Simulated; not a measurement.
# YBaFe2O5, PBE: a self-consistent calculation at fixed positions

Program: an electronic-structure code (development build), plane waves with its own PAW datasets. The cell matches entry 4313212 of the Crystallography Open Database, at 1.009 times its volume per atom.

## Input

Lengths are in Å, energies in eV and positions fractional. Keys for the starting density, mixing and convergence are left out.

```yaml
crystal:
  lattice:
    - [3.94537, 0.0, 0.0]
    - [0.0, 3.925449, 0.0]
    - [0.0, 0.0, 7.588413]
  atoms:
    - { symbol: "Y", position: [0.0, 0.0, 0.5] }
    - { symbol: Ba, position: [0.0, 0.0, 0.0] }
    - { symbol: Fe, position: [0.5, 0.5, 0.26399] }
    - { symbol: Fe, position: [0.5, 0.5, 0.73601] }
    - { symbol: O, position: [0.5, 0.5, 0.0] }
    - { symbol: O, position: [0.5, 0.0, 0.3137] }
    - { symbol: O, position: [0.5, 0.0, 0.6863] }
    - { symbol: O, position: [0.0, 0.5, 0.3127] }
    - { symbol: O, position: [0.0, 0.5, 0.6873] }
kpoints:
  mp_grid: { grid: [5, 5, 3], shift: [0.5, 0.5, 0.0] }
magnetization:
  spin_polarized: false
scf:
  occupations: { method: fermi_dirac }
  lower_state_search: "off"
hamiltonian:
  pseudopotentials: { kind: paw }
  xc: pbe
basis:
  ecutwfc: 420
```

## Result

- Free energy: -21601.9928 eV per cell, -2400.2214 eV per atom (its zero depends on the PAW datasets)
- Energy extrapolated to zero smearing: -21601.7996 eV per cell
- Valence electrons: 83
- k-points at the start of the run: 18
- Spin: not polarised

Electrons near each atom are the smooth valence density's integral over a sphere (radii in Å: Y 1.40, Ba 1.40, Fe 1.40, O 0.95). The spheres may overlap, only waves up to 11 Å⁻¹ are summed, and the values aren't ionic charges.

| Atom | Electrons |
|---|---|
| Y 1 | 8.86 |
| Ba 2 | 7.38 |
| Fe 3 | 16.04 |
| Fe 4 | 16.04 |
| O 5 | 5.62 |
| O 6 | 5.66 |
| O 7 | 5.66 |
| O 8 | 5.66 |
| O 9 | 5.66 |

Long-wave Fourier components of the smooth valence density, as the integral over the cell of the density times exp(-iG·r), in electrons:

| h k l | d, Å | Re | Im |
|---|---|---|---|
| 0 0 1 | 7.588 | -7.06 | 0.00 |
| 1 0 0 | 3.945 | -18.9 | 0.00 |
| 0 1 0 | 3.925 | -18.9 | 0.00 |
| 0 0 2 | 3.794 | -22.6 | 0.00 |
| 1 0 1 | 3.501 | -4.46 | 0.00 |
| 1 0 -1 | 3.501 | -4.46 | 0.00 |
| 0 1 1 | 3.487 | -4.57 | 0.00 |
| 0 1 -1 | 3.487 | -4.57 | 0.00 |
| 1 1 0 | 2.783 | 16.6 | 0.00 |
| 1 -1 0 | 2.783 | 16.6 | 0.00 |
| 1 0 2 | 2.735 | 24.4 | 0.00 |
| 1 0 -2 | 2.735 | 24.4 | 0.00 |
| 0 1 2 | 2.728 | 24.5 | 0.00 |
| 0 1 -2 | 2.728 | 24.5 | 0.00 |

This state isn't known to be the ground state. Spin polarisation was switched off, and a magnetic state may lie much lower.
